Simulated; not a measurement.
# In4HgP2, PBEsol: a self-consistent calculation at fixed positions

Program: an electronic-structure code (development build), plane waves with its own PAW datasets. The cell is a known structure type with other elements put in, then strained and with its atoms displaced. It was generated, and needn't be a real material.

## Input

Lengths are in Å, energies in eV and positions fractional. Keys for the starting density, mixing and convergence are left out.

```yaml
crystal:
  lattice:
    - [5.240174, 0.045747, -0.00417]
    - [-2.580469, 4.539443, -0.001596]
    - [-0.033474, -3.04874, 8.762013]
  atoms:
    - { symbol: In, position: [0.206699, 0.399561, 0.624842] }
    - { symbol: In, position: [0.773189, 0.5999, 0.389233] }
    - { symbol: Hg, position: [1.6e-05, 0.995564, 0.991297] }
    - { symbol: P, position: [0.088313, 0.183396, 0.2766] }
    - { symbol: P, position: [0.911004, 0.804633, 0.721425] }
    - { symbol: In, position: [0.396192, 0.800384, 0.206126] }
    - { symbol: In, position: [0.622372, 0.197504, 0.780997] }
kpoints:
  mp_grid: { grid: [4, 4, 2], shift: [0.0, 0.5, 0.5] }
magnetization:
  spin_polarized: false
scf:
  occupations: { method: fermi_dirac }
  lower_state_search: "off"
hamiltonian:
  pseudopotentials: { kind: paw }
  xc: pbesol
basis:
  ecutwfc: 420
```

## Result

- Free energy: -37247.6756 eV per cell, -5321.0965 eV per atom (its zero depends on the PAW datasets)
- Energy extrapolated to zero smearing: -37247.6243 eV per cell
- Valence electrons: 82
- k-points at the start of the run: 16
- Spin: not polarised

Electrons near each atom are the smooth valence density's integral over a sphere (radii in Å: In 1.40, Hg 1.40, P 1.39). The spheres may overlap, only waves up to 11 Å⁻¹ are summed, and the values aren't ionic charges.

| Atom | Electrons |
|---|---|
| In 1 | 11.31 |
| In 2 | 11.30 |
| Hg 3 | 18.66 |
| P 4 | 4.21 |
| P 5 | 4.34 |
| In 6 | 11.29 |
| In 7 | 11.31 |

Long-wave Fourier components of the smooth valence density, as its integral over the cell times exp(-iG·r), in electrons:

| h k l | d, Å | Re | Im |
|---|---|---|---|
| 0 0 1 | 8.759 | 5.11 | 2.01 |
| 1 0 0 | 4.509 | 10.5 | 1.13 |
| 0 1 -1 | 4.496 | 8.60 | 0.48 |
| 1 -1 0 | 4.445 | 12.1 | 0.95 |
| 0 0 2 | 4.380 | -5.73 | 0.09 |
| 1 0 -1 | 4.326 | 11.1 | -3.40 |
| 0 1 0 | 4.307 | 8.42 | 0.54 |
| 1 -1 1 | 4.265 | 6.34 | -0.10 |
| 1 0 1 | 3.752 | 5.62 | 1.19 |
| 0 1 -2 | 3.750 | 7.47 | 0.48 |
| 1 -1 -1 | 3.719 | 3.95 | 0.84 |
| 1 0 -2 | 3.456 | 42.0 | -1.22 |
| 0 1 1 | 3.442 | 42.7 | 1.03 |
| 1 -1 2 | 3.422 | 41.9 | 1.06 |

This state isn't known to be the ground state.
